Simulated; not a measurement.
# Co2Sb2S2, PBEsol: a self-consistent calculation at fixed positions

Program: an electronic-structure code (development build), plane waves with its own PAW datasets. The cell is strained, with displaced atoms. It was generated, and needn't be a real material.

## Input

Lengths are in Å, energies in eV and positions fractional. Keys for the starting density, mixing and convergence are left out.

```yaml
crystal:
  lattice:
    - [4.940506, -0.065463, 0.006915]
    - [-0.078615, 5.899105, 0.040755]
    - [0.00512, 0.025127, 3.589622]
  atoms:
    - { symbol: Co, position: [0.270499, 0.018677, 0.962702] }
    - { symbol: Co, position: [0.705932, 0.466695, 0.55743] }
    - { symbol: Sb, position: [0.031859, 0.370635, 0.00764] }
    - { symbol: Sb, position: [0.954617, 0.869933, 0.537803] }
    - { symbol: S, position: [0.420026, 0.655155, 0.895463] }
    - { symbol: S, position: [0.50872, 0.126395, 0.411518] }
kpoints:
  mp_grid: { grid: [4, 3, 5], shift: [0.5, 0.0, 0.5] }
magnetization:
  spin_polarized: false
scf:
  occupations: { method: fermi_dirac }
  lower_state_search: "off"
hamiltonian:
  pseudopotentials: { kind: paw }
  xc: pbesol
basis:
  ecutwfc: 420
```

## Result

- Free energy: -24773.2556 eV per cell, -4128.8759 eV per atom (its zero depends on the PAW datasets)
- Energy extrapolated to zero smearing: -24773.2015 eV per cell
- Valence electrons: 76
- k-points at the start of the run: 30
- Spin: not polarised

Electrons near each atom are the smooth valence density's integral over a sphere (radii in Å: Co 1.39, Sb 1.40, S 1.32). The spheres may overlap, only waves up to 11 Å⁻¹ are summed, and the values aren't ionic charges.

| Atom | Electrons |
|---|---|
| Co 1 | 17.40 |
| Co 2 | 17.03 |
| Sb 3 | 13.26 |
| Sb 4 | 13.14 |
| S 5 | 5.40 |
| S 6 | 5.50 |

Long-wave Fourier components of the smooth valence density, as its integral over the cell times exp(-iG·r), in electrons:

| h k l | d, Å | Re | Im |
|---|---|---|---|
| 0 1 0 | 5.897 | 0.85 | -4.49 |
| 1 0 0 | 4.939 | 8.89 | -1.33 |
| 1 -1 0 | 3.837 | 1.97 | -23.3 |
| 1 1 0 | 3.738 | 0.11 | -21.5 |
| 0 0 1 | 3.589 | 0.62 | 10.2 |
| 0 1 1 | 3.085 | 6.19 | -10.2 |
| 0 1 -1 | 3.047 | 11.9 | -6.86 |
| 0 2 0 | 2.949 | 21.6 | 14.7 |
| 1 0 1 | 2.908 | 1.16 | -28.3 |
| 1 0 -1 | 2.899 | 3.62 | -28.2 |
| 1 -1 -1 | 2.630 | -16.4 | 9.79 |
| 1 -1 1 | 2.613 | -3.79 | 15.5 |
| 1 1 1 | 2.604 | -9.36 | -10.4 |
| 1 1 -1 | 2.575 | -20.7 | -18.4 |

This state isn't known to be the ground state.
